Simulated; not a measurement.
# Ga2Au2Y2, a composed functional: a self-consistent calculation at fixed positions

Program: an electronic-structure code (development build), plane waves with its own PAW datasets. The cell is a known structure type with other elements put in, then strained and with its atoms displaced. It was generated, and needn't be a real material.

## Input

Lengths are in Å, energies in eV and positions fractional. Keys for the starting density, mixing and convergence are left out.

```yaml
crystal:
  lattice:
    - [2.23419, 3.881921, -0.008229]
    - [-2.159459, 3.838775, 0.052453]
    - [-0.100568, 0.042315, 7.368524]
  atoms:
    - { symbol: Ga, position: [0.335361, 0.291242, 0.837252] }
    - { symbol: Ga, position: [0.604168, 0.681496, 0.334638] }
    - { symbol: Au, position: [0.353108, 0.318492, 0.245292] }
    - { symbol: Au, position: [0.659929, 0.714067, 0.773029] }
    - { symbol: "Y", position: [0.965005, 0.051209, 0.023746] }
    - { symbol: "Y", position: [0.007252, 0.96996, 0.528713] }
kpoints:
  mp_grid: { grid: [5, 5, 3], shift: [0.5, 0.5, 0.0] }
magnetization:
  spin_polarized: false
scf:
  occupations: { method: fermi_dirac }
  lower_state_search: "off"
hamiltonian:
  pseudopotentials: { kind: paw }
  xc:
    exchange: { pbe: { weight: 1.0, kappa: 0.983, mu: 0.2733 } }
    correlation: lda
basis:
  ecutwfc: 420
```

## Result

- Free energy: -42215.8960 eV per cell, -7035.9827 eV per atom (its zero depends on the PAW datasets)
- Energy extrapolated to zero smearing: -42215.8286 eV per cell
- Valence electrons: 86
- k-points at the start of the run: 38
- Spin: not polarised

Electrons near each atom are the smooth valence density's integral over a sphere (radii in Å: Ga 1.40, Au 1.40, Y 1.40). The spheres may overlap, only waves up to 11 Å⁻¹ are summed, and the values aren't ionic charges.

| Atom | Electrons |
|---|---|
| Ga 1 | 12.48 |
| Ga 2 | 12.31 |
| Au 3 | 18.08 |
| Au 4 | 18.13 |
| Y 5 | 8.95 |
| Y 6 | 8.88 |

Long-wave Fourier components of the smooth valence density, as its integral over the cell times exp(-iG·r), in electrons:

| h k l | d, Å | Re | Im |
|---|---|---|---|
| 0 0 1 | 7.366 | 3.26 | 0.00 |
| 1 1 0 | 3.860 | -12.7 | -0.02 |
| 1 0 0 | 3.850 | -16.2 | -0.76 |
| 0 1 0 | 3.785 | -3.02 | -0.54 |
| 0 0 2 | 3.683 | -24.1 | 16.8 |
| 1 0 -1 | 3.438 | 8.84 | -8.17 |
| 1 1 1 | 3.436 | 2.40 | -0.63 |
| 0 1 1 | 3.408 | -9.16 | -6.84 |
| 1 1 -1 | 3.402 | -10.1 | 12.7 |
| 1 0 1 | 3.387 | -8.69 | -1.02 |
| 0 1 -1 | 3.327 | 8.98 | -14.9 |
| 1 0 -2 | 2.686 | 26.4 | 15.4 |
| 1 1 2 | 2.680 | 28.9 | -12.4 |
| 0 1 2 | 2.680 | 14.6 | -9.22 |

This state isn't known to be the ground state.
